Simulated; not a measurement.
# Li4Ir2In2SbMnPd2, PBE: a self-consistent calculation at fixed positions

Program: an electronic-structure code (development build), plane waves with its own PAW datasets. The cell is a stack of two films. It was generated, and needn't be a real material.

## Input

Lengths are in Å, energies in eV and positions fractional. Keys for the starting density, mixing and convergence are left out.

```yaml
crystal:
  lattice:
    - [4.684223, -0.00753, 0.013167]
    - [2.33559, 4.061557, -0.003988]
    - [0.033357, -0.030926, 11.863234]
  atoms:
    - { symbol: Li, position: [0.567992, 0.23502, 0.110338] }
    - { symbol: Li, position: [0.891485, 0.562609, 0.457791] }
    - { symbol: Li, position: [0.184713, 0.918895, 0.295594] }
    - { symbol: Li, position: [0.520453, 0.257491, 0.606428] }
    - { symbol: Ir, position: [0.188742, 0.939852, 0.04564] }
    - { symbol: Ir, position: [0.542192, 0.198516, 0.366744] }
    - { symbol: In, position: [0.893096, 0.562945, 0.190161] }
    - { symbol: In, position: [0.257537, 0.868592, 0.527059] }
    - { symbol: Sb, position: [0.204005, 0.825379, 0.773047] }
    - { symbol: Mn, position: [0.807609, 0.467306, 0.956411] }
    - { symbol: Pd, position: [0.572968, 0.107383, 0.870395] }
    - { symbol: Pd, position: [0.867813, 0.424215, 0.71001] }
kpoints:
  mp_grid: { grid: [5, 5, 2], shift: [0.5, 0.0, 0.5] }
magnetization:
  spin_polarized: false
scf:
  occupations: { method: gaussian, width: 0.0186 }
  lower_state_search: "off"
hamiltonian:
  pseudopotentials: { kind: paw }
  xc: pbe
basis:
  ecutwfc: 420
```

## Result

- Free energy: -60212.5841 eV per cell, -5017.7153 eV per atom (its zero depends on the PAW datasets)
- Energy extrapolated to zero smearing: -60212.5824 eV per cell
- Valence electrons: 138
- k-points at the start of the run: 25
- Spin: not polarised

Electrons near each atom are the smooth valence density's integral over a sphere (radii in Å: Li 1.40, Ir 1.40, In 1.40, Sb 1.40, Mn 1.40, Pd 1.40). The spheres may overlap, only waves up to 11 Å⁻¹ are summed, and the values aren't ionic charges.

| Atom | Electrons |
|---|---|
| Li 1 | 2.86 |
| Li 2 | 2.74 |
| Li 3 | 2.78 |
| Li 4 | 2.83 |
| Ir 5 | 15.66 |
| Ir 6 | 15.62 |
| In 7 | 11.34 |
| In 8 | 11.42 |
| Sb 9 | 13.07 |
| Mn 10 | 14.22 |
| Pd 11 | 17.14 |
| Pd 12 | 17.26 |

Long-wave Fourier components of the smooth valence density, as its integral over the cell times exp(-iG·r), in electrons:

| h k l | d, Å | Re | Im |
|---|---|---|---|
| 0 0 1 | 11.863 | 17.2 | 17.9 |
| 0 0 2 | 5.931 | -1.33 | 12.1 |
| 0 1 0 | 4.065 | 5.08 | -7.40 |
| 1 0 0 | 4.064 | 2.08 | 6.18 |
| 1 1 0 | 4.053 | 5.46 | -18.1 |
| 0 0 3 | 3.954 | 4.23 | -10.6 |
| 1 0 1 | 3.854 | 5.02 | 12.2 |
| 0 1 -1 | 3.852 | 1.02 | 1.56 |
| 0 1 1 | 3.840 | 0.35 | -0.75 |
| 1 1 1 | 3.838 | 10.2 | -1.76 |
| 1 0 -1 | 3.836 | 9.69 | 5.03 |
| 1 1 -1 | 3.833 | -15.3 | -18.1 |
| 1 0 2 | 3.365 | -16.9 | -33.3 |
| 0 1 -2 | 3.361 | -3.91 | -9.89 |

This state isn't known to be the ground state.
